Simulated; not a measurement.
# GdSb, PBE: a self-consistent calculation at fixed positions

Program: an electronic-structure code (development build), plane waves with its own PAW datasets. The cell matches entry 9008639 of the Crystallography Open Database, at 0.973 times its volume per atom.

## Input

Lengths are in Å, energies in eV and positions fractional. Keys for the starting density, mixing and convergence are left out.

```yaml
crystal:
  lattice:
    - [0.0, 3.080478, 3.080478]
    - [3.080478, 0.0, 3.080478]
    - [3.080478, 3.080478, 0.0]
  atoms:
    - { symbol: Gd, position: [0.0, 0.0, 0.0] }
    - { symbol: Sb, position: [0.5, 0.5, 0.5] }
kpoints:
  mp_grid: { grid: [5, 5, 5], shift: [0.0, 0.0, 0.0] }
magnetization:
  spin_polarized: false
scf:
  occupations: { method: fermi_dirac }
  lower_state_search: "off"
hamiltonian:
  pseudopotentials: { kind: paw }
  xc: pbe
basis:
  ecutwfc: 420
```

## Result

- Free energy: -15811.8086 eV per cell, -7905.9043 eV per atom (its zero depends on the PAW datasets)
- Energy extrapolated to zero smearing: -15811.3804 eV per cell
- Valence electrons: 33
- k-points at the start of the run: 10
- Spin: not polarised

Electrons near each atom are the smooth valence density's integral over a sphere (radii in Å: Gd 1.40, Sb 1.40). The spheres may overlap, only waves up to 11 Å⁻¹ are summed, and the values aren't ionic charges.

| Atom | Electrons |
|---|---|
| Gd 1 | 15.85 |
| Sb 2 | 13.30 |

Long-wave Fourier components of the smooth valence density, as its integral over the cell times exp(-iG·r), in electrons:

| h k l | d, Å | Re | Im |
|---|---|---|---|
| 0 0 1 | 3.557 | 1.78 | 0.00 |
| 0 1 0 | 3.557 | 1.78 | 0.00 |
| 1 0 0 | 3.557 | 1.78 | 0.00 |
| 1 1 1 | 3.557 | 1.78 | 0.00 |
| 0 1 1 | 3.080 | 19.8 | 0.00 |
| 1 0 1 | 3.080 | 19.8 | 0.00 |
| 1 1 0 | 3.080 | 19.8 | 0.00 |
| 0 1 -1 | 2.178 | 13.9 | 0.00 |
| 1 0 -1 | 2.178 | 13.9 | 0.00 |
| 1 1 2 | 2.178 | 13.9 | 0.00 |
| 1 -1 0 | 2.178 | 13.9 | 0.00 |
| 1 2 1 | 2.178 | 13.9 | 0.00 |
| 2 1 1 | 2.178 | 13.9 | 0.00 |
| 0 1 2 | 1.858 | 0.60 | 0.00 |

This state isn't known to be the ground state.
